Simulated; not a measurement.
# Au2Pb4, r2SCAN: a self-consistent calculation at fixed positions

Program: an electronic-structure code (development build), plane waves with its own PAW datasets. The cell is strained, with displaced atoms. It was generated, and needn't be a real material.

## Input

Lengths are in Å, energies in eV and positions fractional. Keys for the starting density, mixing and convergence are left out.

```yaml
crystal:
  lattice:
    - [-0.002073, 0.008761, 5.621827]
    - [3.6424, -3.627901, 2.803898]
    - [3.633974, 3.617402, -2.806582]
  atoms:
    - { symbol: Au, position: [0.246853, 0.008963, 0.009498] }
    - { symbol: Au, position: [0.748246, 0.014173, 0.982573] }
    - { symbol: Pb, position: [0.666643, 0.526171, 0.847855] }
    - { symbol: Pb, position: [0.16503, 0.153849, 0.493842] }
    - { symbol: Pb, position: [0.330353, 0.502516, 0.174143] }
    - { symbol: Pb, position: [0.817623, 0.84529, 0.495787] }
kpoints:
  mp_grid: { grid: [4, 4, 4], shift: [0.0, 0.0, 0.5] }
magnetization:
  spin_polarized: false
scf:
  occupations: { method: fermi_dirac }
  lower_state_search: "off"
hamiltonian:
  pseudopotentials: { kind: paw }
  xc: r2scan
basis:
  ecutwfc: 500
```

## Result

- Free energy: -74010.6183 eV per cell, -12335.1030 eV per atom (its zero depends on the PAW datasets)
- Energy extrapolated to zero smearing: -74010.5892 eV per cell
- Valence electrons: 94
- k-points at the start of the run: 32
- Spin: not polarised

Electrons near each atom are the smooth valence density's integral over a sphere (radii in Å: Au 1.40, Pb 1.40). The spheres may overlap, only waves up to 11 Å⁻¹ are summed, and the values aren't ionic charges.

| Atom | Electrons |
|---|---|
| Au 1 | 17.95 |
| Au 2 | 17.94 |
| Pb 3 | 12.02 |
| Pb 4 | 12.03 |
| Pb 5 | 12.01 |
| Pb 6 | 12.02 |

Long-wave Fourier components of the smooth valence density, as its integral over the cell times exp(-iG·r), in electrons:

| h k l | d, Å | Re | Im |
|---|---|---|---|
| 0 1 0 | 5.145 | 22.4 | -0.32 |
| 0 0 1 | 5.130 | 21.2 | -0.70 |
| 1 0 0 | 4.450 | -0.51 | 0.42 |
| 1 0 -1 | 4.450 | 3.32 | 0.56 |
| 1 1 0 | 4.447 | -0.29 | -1.28 |
| 1 1 -1 | 4.437 | 1.60 | 0.11 |
| 0 1 1 | 3.638 | 6.75 | -0.02 |
| 0 1 -1 | 3.627 | 8.85 | -2.16 |
| 1 -1 -1 | 2.820 | -18.1 | -1.16 |
| 1 -1 0 | 2.817 | 21.3 | 1.46 |
| 1 2 0 | 2.815 | -18.0 | -0.08 |
| 1 1 1 | 2.813 | 18.8 | -1.44 |
| 1 0 1 | 2.812 | -22.2 | 0.19 |
| 1 0 -2 | 2.812 | 23.9 | 1.84 |

This state isn't known to be the ground state.
